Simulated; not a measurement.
# BiKF6, a composed functional: a self-consistent calculation at fixed positions

Program: an electronic-structure code (development build), plane waves with its own PAW datasets. The cell is a known structure type with other elements put in, then strained and with its atoms displaced. It was generated, and needn't be a real material.

## Input

Lengths are in Å, energies in eV and positions fractional. Keys for the starting density, mixing and convergence are left out.

```yaml
crystal:
  lattice:
    - [3.812093, 2.151491, 2.508472]
    - [-3.866882, 2.196688, 2.550549]
    - [0.011747, -4.447511, 2.613596]
  atoms:
    - { symbol: Bi, position: [0.998611, 0.009916, 0.009918] }
    - { symbol: K, position: [0.499744, 0.499769, 0.483743] }
    - { symbol: F, position: [0.666925, 0.790443, 0.117838] }
    - { symbol: F, position: [0.094052, 0.709938, 0.814824] }
    - { symbol: F, position: [0.747314, 0.111946, 0.710458] }
    - { symbol: F, position: [0.266336, 0.199728, 0.894892] }
    - { symbol: F, position: [0.875488, 0.285385, 0.194091] }
    - { symbol: F, position: [0.244008, 0.918636, 0.301041] }
kpoints:
  mp_grid: { grid: [4, 4, 4], shift: [0.5, 0.0, 0.0] }
magnetization:
  spin_polarized: false
scf:
  occupations: { method: cold, width: 0.0311 }
  lower_state_search: "off"
hamiltonian:
  pseudopotentials: { kind: paw }
  xc: { exchange: { slater: 0.52, pbe: 0.48 }, correlation: pbesol }
basis:
  ecutwfc: 420
```

## Result

- Free energy: -18492.6344 eV per cell, -2311.5793 eV per atom (its zero depends on the PAW datasets)
- Energy extrapolated to zero smearing: -18492.6344 eV per cell
- Valence electrons: 66
- k-points at the start of the run: 32
- Spin: not polarised

Electrons near each atom are the smooth valence density's integral over a sphere (radii in Å: Bi 1.40, K 1.40, F 0.96). The spheres may overlap, only waves up to 11 Å⁻¹ are summed, and the values aren't ionic charges.

| Atom | Electrons |
|---|---|
| Bi 1 | 14.25 |
| K 2 | 7.78 |
| F 3 | 6.66 |
| F 4 | 6.74 |
| F 5 | 6.67 |
| F 6 | 6.85 |
| F 7 | 6.78 |
| F 8 | 6.69 |

Long-wave Fourier components of the smooth valence density, as its integral over the cell times exp(-iG·r), in electrons:

| h k l | d, Å | Re | Im |
|---|---|---|---|
| 0 0 1 | 5.077 | 15.3 | -1.80 |
| 0 1 0 | 5.028 | 15.5 | -1.61 |
| 1 0 0 | 4.951 | 10.3 | 0.31 |
| 0 1 -1 | 3.846 | 11.0 | 0.07 |
| 1 -1 0 | 3.839 | 8.92 | 0.85 |
| 1 0 -1 | 3.806 | 13.4 | -2.17 |
| 0 1 1 | 3.350 | 15.8 | -0.88 |
| 1 0 1 | 3.330 | 17.2 | 1.65 |
| 1 1 0 | 3.282 | 14.3 | -3.05 |
| 1 -1 1 | 3.065 | 9.54 | 0.57 |
| 1 -1 -1 | 3.059 | 6.60 | 2.88 |
| 1 1 -1 | 3.011 | 12.4 | -0.44 |
| 1 1 1 | 2.557 | -21.3 | -2.31 |
| 0 0 2 | 2.538 | -3.13 | 0.94 |

This state isn't known to be the ground state.
